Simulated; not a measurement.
# ClLuO4Bi2, PBE: a self-consistent calculation at fixed positions

Program: an electronic-structure code (development build), plane waves with its own PAW datasets. The cell is a known structure type with other elements put in, at an estimated volume, with no exact symmetry. It was generated, and needn't be a real material.

## Input

Lengths are in Å, energies in eV and positions fractional. Keys for the starting density, mixing and convergence are left out.

```yaml
crystal:
  lattice:
    - [3.85588439, 0.00678468, 0.00277875]
    - [0.00678468, 3.88209354, 0.00085515]
    - [0.00643547, 0.00198114, 8.95590612]
  atoms:
    - { symbol: Cl, position: [0.005289, 0.937079, 0.487842], spin: 0.125 }
    - { symbol: Lu, position: [0.016239, 0.997164, 0.013488], spin: 0.125 }
    - { symbol: O, position: [0.497036, 0.015202, 0.852453], spin: 0.125 }
    - { symbol: O, position: [0.091398, 0.516866, 0.862156], spin: 0.125 }
    - { symbol: O, position: [0.576587, 0.974712, 0.146659], spin: 0.125 }
    - { symbol: O, position: [0.992866, 0.502367, 0.14292], spin: 0.125 }
    - { symbol: Bi, position: [0.536701, 0.540266, 0.732287], spin: 0.125 }
    - { symbol: Bi, position: [0.473257, 0.47113, 0.284908], spin: 0.125 }
kpoints:
  mp_grid: { grid: [5, 5, 2], shift: [0.0, 0.5, 0.0] }
magnetization:
  spin_polarized: true
scf:
  occupations: { method: fermi_dirac, width: 0.0329 }
hamiltonian:
  pseudopotentials: { kind: paw }
  xc: pbe
basis:
  ecutwfc: 420
total_charge: 1.0
```

## Result

- Free energy: -42888.8091 eV per cell, -5361.1011 eV per atom (its zero depends on the PAW datasets)
- Energy extrapolated to zero smearing: -42888.7994 eV per cell
- Valence electrons: 85
- k-points at the start of the run: 26
- Spin: collinear, with every site's spin moment under 0.01 μB

Electrons near each atom are the smooth valence density's integral over a sphere (radii in Å: Cl 1.28, Lu 1.40, O 0.95, Bi 1.40). The spheres may overlap, only waves up to 11 Å⁻¹ are summed, and the values aren't ionic charges.

| Atom | Electrons |
|---|---|
| Cl 1 | 6.10 |
| Lu 2 | 23.00 |
| O 3 | 5.62 |
| O 4 | 5.64 |
| O 5 | 5.65 |
| O 6 | 5.64 |
| Bi 7 | 12.70 |
| Bi 8 | 12.52 |

Long-wave Fourier components of the smooth valence density, as its integral over the cell times exp(-iG·r), in electrons:

| h k l | d, Å | Re | Im |
|---|---|---|---|
| 0 0 1 | 8.956 | 27.0 | -2.36 |
| 0 0 2 | 4.478 | 0.28 | -0.48 |
| 0 1 0 | 3.882 | 4.75 | 3.77 |
| 1 0 0 | 3.856 | 4.78 | -1.78 |
| 0 1 1 | 3.562 | 14.3 | -2.40 |
| 0 1 -1 | 3.561 | 20.4 | 1.09 |
| 1 0 1 | 3.543 | 17.8 | -5.08 |
| 1 0 -1 | 3.540 | 17.0 | 1.13 |
| 0 0 3 | 2.985 | 4.32 | -6.04 |
| 0 1 2 | 2.934 | 34.7 | -3.10 |
| 0 1 -2 | 2.933 | 31.6 | 4.76 |
| 1 0 2 | 2.924 | 40.0 | -7.57 |
| 1 0 -2 | 2.920 | 29.3 | 2.35 |
| 1 1 0 | 2.740 | 16.3 | 3.03 |

This state isn't known to be the ground state.
